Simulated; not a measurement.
# Sb2Mn4Na6O12, r2SCAN: a self-consistent calculation at fixed positions

Program: an electronic-structure code (development build), plane waves with its own PAW datasets. The cell is a slab in vacuum. It was generated, and needn't be a real material.

## Input

Lengths are in Å, energies in eV and positions fractional. Keys for the starting density, mixing and convergence are left out.

```yaml
crystal:
  lattice:
    - [5.643876, 0.0, 0.0]
    - [0.783457, 5.508142, 0.0]
    - [0.0, 0.0, 25.45513525]
  atoms:
    - { symbol: Sb, position: [0.341886, 0.135726, 0.4539296] }
    - { symbol: Sb, position: [0.742516, 0.370446, 0.63746002] }
    - { symbol: Mn, position: [0.825868, 0.06639, 0.39220257] }
    - { symbol: Mn, position: [0.26192, 0.324947, 0.56989023] }
    - { symbol: Mn, position: [0.356202, 0.015146, 0.33392083] }
    - { symbol: Mn, position: [0.8133, 0.229175, 0.51499384] }
    - { symbol: Na, position: [0.057529, 0.547853, 0.36677434] }
    - { symbol: Na, position: [0.536447, 0.755247, 0.53735866] }
    - { symbol: Na, position: [0.541429, 0.60466, 0.42060898] }
    - { symbol: Na, position: [0.994531, 0.839408, 0.59846582] }
    - { symbol: Na, position: [0.020954, 0.683278, 0.48367046] }
    - { symbol: Na, position: [0.476348, 0.921342, 0.66056087] }
    - { symbol: O, position: [0.451336, 0.281961, 0.38604356] }
    - { symbol: O, position: [0.89762, 0.487511, 0.56328178] }
    - { symbol: O, position: [0.666147, 0.925053, 0.45789947] }
    - { symbol: O, position: [0.075366, 0.168308, 0.63981959] }
    - { symbol: O, position: [0.714017, 0.8163, 0.34539993] }
    - { symbol: O, position: [0.162445, 0.017818, 0.52622549] }
    - { symbol: O, position: [0.957203, 0.38384, 0.4529051] }
    - { symbol: O, position: [0.393213, 0.534054, 0.62027894] }
    - { symbol: O, position: [0.196742, 0.924321, 0.41501557] }
    - { symbol: O, position: [0.650388, 0.095269, 0.58353384] }
    - { symbol: O, position: [0.420803, 0.401837, 0.49788914] }
    - { symbol: O, position: [0.82811, 0.586287, 0.66607917] }
kpoints:
  mp_grid: { grid: [3, 3, 1], shift: [0.0, 0.5, 0.0] }
magnetization:
  spin_polarized: false
scf:
  occupations: { method: fermi_dirac }
  lower_state_search: "off"
hamiltonian:
  pseudopotentials: { kind: paw }
  xc: r2scan
efield:
  axis: 3
  dipole_correction: true
basis:
  ecutwfc: 500
```

## Result

- Free energy: -44357.6058 eV per cell, -1848.2336 eV per atom (its zero depends on the PAW datasets)
- Energy extrapolated to zero smearing: -44357.2527 eV per cell
- Valence electrons: 216
- k-points at the start of the run: 5
- Spin: not polarised

Electrons near each atom are the smooth valence density's integral over a sphere (radii in Å: Sb 1.40, Mn 1.40, Na 1.40, O 0.95). The spheres may overlap, only waves up to 11 Å⁻¹ are summed, and the values aren't ionic charges.

| Atom | Electrons |
|---|---|
| Sb 1 | 13.84 |
| Sb 2 | 14.66 |
| Mn 3 | 14.26 |
| Mn 4 | 14.43 |
| Mn 5 | 14.00 |
| Mn 6 | 14.47 |
| Na 7 | 8.29 |
| Na 8 | 8.42 |
| Na 9 | 8.57 |
| Na 10 | 8.54 |
| Na 11 | 8.77 |
| Na 12 | 8.23 |
| O 13 | 5.69 |
| O 14 | 5.69 |
| O 15 | 5.70 |
| O 16 | 5.62 |
| O 17 | 5.54 |
| O 18 | 5.63 |
| O 19 | 5.65 |
| O 20 | 5.64 |
| O 21 | 5.80 |
| O 22 | 5.63 |
| O 23 | 5.73 |
| O 24 | 6.10 |

Long-wave Fourier components of the smooth valence density, as its integral over the cell times exp(-iG·r), in electrons:

| h k l | d, Å | Re | Im |
|---|---|---|---|
| 0 0 1 | 25.455 | -173 | 0.48 |
| 0 0 2 | 12.728 | 75.2 | -0.85 |
| 0 0 3 | 8.485 | 11.7 | 0.57 |
| 0 0 4 | 6.364 | -41.6 | 0.51 |
| 1 0 0 | 5.588 | -4.57 | 5.84 |
| 0 1 0 | 5.508 | 14.1 | -23.5 |
| 1 0 1 | 5.458 | -9.15 | 1.18 |
| 1 0 -1 | 5.458 | 11.3 | -8.92 |
| 0 1 1 | 5.383 | -3.14 | 1.43 |
| 0 1 -1 | 5.383 | -14.2 | 43.1 |
| 1 0 2 | 5.116 | 14.7 | -7.28 |
| 1 0 -2 | 5.116 | -3.96 | 5.61 |
| 0 0 5 | 5.091 | 19.7 | -1.23 |
| 0 1 2 | 5.055 | -10.5 | 8.04 |

This state isn't known to be the ground state.
